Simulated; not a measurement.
# O8Mo2Hg2, r2SCAN: a self-consistent calculation at fixed positions

Program: an electronic-structure code (development build), plane waves with its own PAW datasets. The cell is strained, with displaced atoms. It was generated, and needn't be a real material.

## Input

Lengths are in Å, energies in eV and positions fractional. Keys for the starting density, mixing and convergence are left out.

```yaml
crystal:
  lattice:
    - [-0.0229, 6.089179, -0.009093]
    - [5.666415, -3.065924, -0.023092]
    - [1.981424, -0.000225, -4.821384]
  atoms:
    - { symbol: O, position: [0.201989, 0.196142, 0.989948] }
    - { symbol: O, position: [0.006382, 0.796747, 0.52582] }
    - { symbol: O, position: [0.802502, 0.790681, 0.047666] }
    - { symbol: O, position: [0.027368, 0.207527, 0.484924] }
    - { symbol: O, position: [0.489078, 0.227919, 0.526669] }
    - { symbol: O, position: [0.236143, 0.755409, 0.983241] }
    - { symbol: O, position: [0.515783, 0.773317, 0.478811] }
    - { symbol: O, position: [0.742028, 0.222816, 0.033854] }
    - { symbol: Mo, position: [0.161462, 0.985251, 0.754843] }
    - { symbol: Mo, position: [0.805729, 0.996554, 0.268306] }
    - { symbol: Hg, position: [0.503056, 0.489363, 0.999561] }
    - { symbol: Hg, position: [0.000353, 0.497274, 0.498532] }
kpoints:
  mp_grid: { grid: [4, 4, 4], shift: [0.0, 0.0, 0.0] }
magnetization:
  spin_polarized: false
scf:
  occupations: { method: fermi_dirac }
  lower_state_search: "off"
hamiltonian:
  pseudopotentials: { kind: paw }
  xc: r2scan
basis:
  ecutwfc: 500
```

## Result

- Free energy: -42136.2035 eV per cell, -3511.3503 eV per atom (its zero depends on the PAW datasets)
- Energy extrapolated to zero smearing: -42136.2035 eV per cell
- Valence electrons: 116
- k-points at the start of the run: 36
- Spin: not polarised

Electrons near each atom are the smooth valence density's integral over a sphere (radii in Å: O 0.95, Mo 1.40, Hg 1.40). The spheres may overlap, only waves up to 11 Å⁻¹ are summed, and the values aren't ionic charges.

| Atom | Electrons |
|---|---|
| O 1 | 5.76 |
| O 2 | 5.80 |
| O 3 | 5.74 |
| O 4 | 5.77 |
| O 5 | 5.58 |
| O 6 | 5.64 |
| O 7 | 5.74 |
| O 8 | 5.67 |
| Mo 9 | 13.31 |
| Mo 10 | 13.69 |
| Hg 11 | 18.76 |
| Hg 12 | 18.73 |

Long-wave Fourier components of the smooth valence density, as its integral over the cell times exp(-iG·r), in electrons:

| h k l | d, Å | Re | Im |
|---|---|---|---|
| 1 -1 0 | 5.278 | 11.9 | -1.74 |
| 1 0 0 | 5.241 | 12.9 | 0.15 |
| 0 1 0 | 5.220 | -2.73 | -0.08 |
| 0 0 1 | 4.812 | -1.01 | -1.30 |
| 0 1 1 | 4.505 | -1.37 | -0.79 |
| 1 -1 -1 | 3.954 | 6.78 | -3.35 |
| 1 0 1 | 3.951 | -6.62 | 1.07 |
| 1 -1 1 | 3.258 | 40.7 | -2.49 |
| 1 0 -1 | 3.242 | -40.9 | -1.49 |
| 1 -2 -1 | 3.068 | -38.6 | 1.39 |
| 1 1 1 | 3.052 | 38.6 | 3.84 |
| 2 -1 0 | 3.045 | -29.8 | -0.81 |
| 1 -2 0 | 3.032 | 7.66 | 1.81 |
| 1 1 0 | 3.011 | 8.20 | 2.36 |

This state isn't known to be the ground state.
